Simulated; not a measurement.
# Ag3SPd, r2SCAN: a self-consistent calculation at fixed positions

Program: an electronic-structure code (development build), plane waves with its own PAW datasets. The cell is a known structure type with other elements put in, then strained and with its atoms displaced. It was generated, and needn't be a real material.

## Input

Lengths are in Å, energies in eV and positions fractional. Keys for the starting density, mixing and convergence are left out.

```yaml
crystal:
  lattice:
    - [4.465495, 0.029112, -0.005513]
    - [0.029112, 4.523016, 0.008644]
    - [-0.005513, 0.008644, 4.451293]
  atoms:
    - { symbol: Ag, position: [0.52441, 0.87261, 0.991874] }
    - { symbol: Ag, position: [0.023562, 0.553166, 0.883744] }
    - { symbol: Ag, position: [0.899579, 0.018056, 0.53126] }
    - { symbol: S, position: [0.068512, 0.026878, 0.038112] }
    - { symbol: Pd, position: [0.497987, 0.488547, 0.499928] }
kpoints:
  mp_grid: { grid: [4, 4, 4], shift: [0.0, 0.5, 0.0] }
magnetization:
  spin_polarized: false
scf:
  occupations: { method: fermi_dirac }
  lower_state_search: "off"
hamiltonian:
  pseudopotentials: { kind: paw }
  xc: r2scan
basis:
  ecutwfc: 500
```

## Result

- Free energy: -30701.1756 eV per cell, -6140.2351 eV per atom (its zero depends on the PAW datasets)
- Energy extrapolated to zero smearing: -30701.1437 eV per cell
- Valence electrons: 81
- k-points at the start of the run: 32
- Spin: not polarised

Electrons near each atom are the smooth valence density's integral over a sphere (radii in Å: Ag 1.40, S 1.32, Pd 1.40). The spheres may overlap, only waves up to 11 Å⁻¹ are summed, and the values aren't ionic charges.

| Atom | Electrons |
|---|---|
| Ag 1 | 18.41 |
| Ag 2 | 18.34 |
| Ag 3 | 18.30 |
| S 4 | 5.89 |
| Pd 5 | 17.19 |

Long-wave Fourier components of the smooth valence density, as its integral over the cell times exp(-iG·r), in electrons:

| h k l | d, Å | Re | Im |
|---|---|---|---|
| 0 1 0 | 4.523 | 0.96 | 12.9 |
| 1 0 0 | 4.465 | 1.56 | 7.40 |
| 0 0 1 | 4.451 | 1.10 | 13.3 |
| 1 1 0 | 3.198 | 3.90 | 4.05 |
| 0 1 1 | 3.179 | -1.16 | 8.50 |
| 0 1 -1 | 3.166 | 5.20 | 20.4 |
| 1 -1 0 | 3.157 | 4.09 | 15.6 |
| 1 0 -1 | 3.156 | 1.64 | -17.4 |
| 1 0 1 | 3.148 | 0.41 | 1.34 |
| 1 1 1 | 2.599 | -39.1 | -15.8 |
| 1 1 -1 | 2.596 | -30.1 | -4.69 |
| 1 -1 -1 | 2.581 | -30.4 | 6.70 |
| 1 -1 1 | 2.570 | -31.7 | -6.20 |
| 0 2 0 | 2.261 | 26.9 | 2.29 |

This state isn't known to be the ground state.
